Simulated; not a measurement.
# Ni2Cr2O8, PBE +U: a self-consistent calculation at fixed positions

Program: an electronic-structure code (development build), plane waves with its own PAW datasets. The cell matches entry 1008105 of the Crystallography Open Database, at 1.011 times its volume per atom.

## Input

Lengths are in Å, energies in eV and positions fractional. Keys for the starting density, mixing and convergence are left out.

```yaml
crystal:
  lattice:
    - [2.75218736, 4.12526989, 0.0]
    - [2.75218736, -4.12526989, 0.0]
    - [0.0, 0.0, -6.14976365]
  atoms:
    - { symbol: Ni, position: [0.0, 0.0, 0.0], spin: 2.0 }
    - { symbol: Ni, position: [0.0, 0.0, 0.5], spin: 2.0 }
    - { symbol: Cr, position: [0.35, 0.65, 0.75], spin: 3.0 }
    - { symbol: Cr, position: [0.65, 0.35, 0.25], spin: 3.0 }
    - { symbol: O, position: [0.239, 0.761, 0.964] }
    - { symbol: O, position: [0.761, 0.239, 0.464] }
    - { symbol: O, position: [0.761, 0.239, 0.036] }
    - { symbol: O, position: [0.239, 0.761, 0.536] }
    - { symbol: O, position: [0.737, 0.799, 0.75] }
    - { symbol: O, position: [0.263, 0.201, 0.25] }
    - { symbol: O, position: [0.799, 0.737, 0.25] }
    - { symbol: O, position: [0.201, 0.263, 0.75] }
kpoints:
  mp_grid: { grid: [4, 4, 3], shift: [0.0, 0.0, 0.5] }
magnetization:
  spin_polarized: true
scf:
  occupations: { method: fermi_dirac }
hamiltonian:
  pseudopotentials: { kind: paw }
  xc: pbe
  hubbard:
    projectors: all-electron-ortho-atomic
    sites:
      - { species: Cr, l: d, u_eff: 6.75 }
      - { species: Ni, l: d, u_eff: 2.98 }
basis:
  ecutwfc: 420
```

## Result

- Free energy: -22953.6710 eV per cell, -1912.8059 eV per atom (its zero depends on the PAW datasets)
- Energy extrapolated to zero smearing: -22953.6603 eV per cell
- Valence electrons: 112
- k-points at the start of the run: 14
- Spin: collinear
- Total spin moment of the cell: about 4.0 μB

Electrons near each atom are the smooth valence density's integral over a sphere (radii in Å: Ni 1.38, Cr 1.40, O 0.95). The spheres may overlap, only waves up to 11 Å⁻¹ are summed, and the values aren't ionic charges. The spin moments are the program's own, from other spheres that don't overlap.

| Atom | Electrons | Spin moment, μB |
|---|---|---|
| Ni 1 | 17.88 | 1.45 |
| Ni 2 | 17.88 | 1.45 |
| Cr 3 | 16.31 | 0.81 |
| Cr 4 | 16.31 | 0.81 |
| O 5 | 5.73 | -0.17 |
| O 6 | 5.73 | -0.17 |
| O 7 | 5.73 | -0.17 |
| O 8 | 5.73 | -0.17 |
| O 9 | 5.68 | -0.11 |
| O 10 | 5.68 | -0.11 |
| O 11 | 5.68 | -0.11 |
| O 12 | 5.68 | -0.11 |

Long-wave Fourier components of the smooth valence density, as its integral over the cell times exp(-iG·r), in electrons:

| h k l | d, Å | Re | Im |
|---|---|---|---|
| 0 1 0 | 4.579 | 21.6 | 0.00 |
| 1 0 0 | 4.579 | 21.6 | 0.00 |
| 1 -1 0 | 4.125 | 22.2 | 0.00 |
| 0 1 1 | 3.673 | -20.5 | 0.00 |
| 0 1 -1 | 3.673 | 20.5 | 0.00 |
| 1 0 1 | 3.673 | 20.5 | 0.00 |
| 1 0 -1 | 3.673 | -20.5 | 0.00 |
| 1 -1 1 | 3.426 | -25.4 | 0.00 |
| 1 -1 -1 | 3.426 | 25.4 | 0.00 |
| 0 0 2 | 3.075 | 6.51 | 0.00 |
| 1 1 0 | 2.752 | 43.2 | 0.00 |
| 0 1 2 | 2.553 | 33.6 | 0.00 |
| 0 1 -2 | 2.553 | 33.6 | 0.00 |
| 1 0 2 | 2.553 | 33.6 | 0.00 |

This state isn't known to be the ground state.
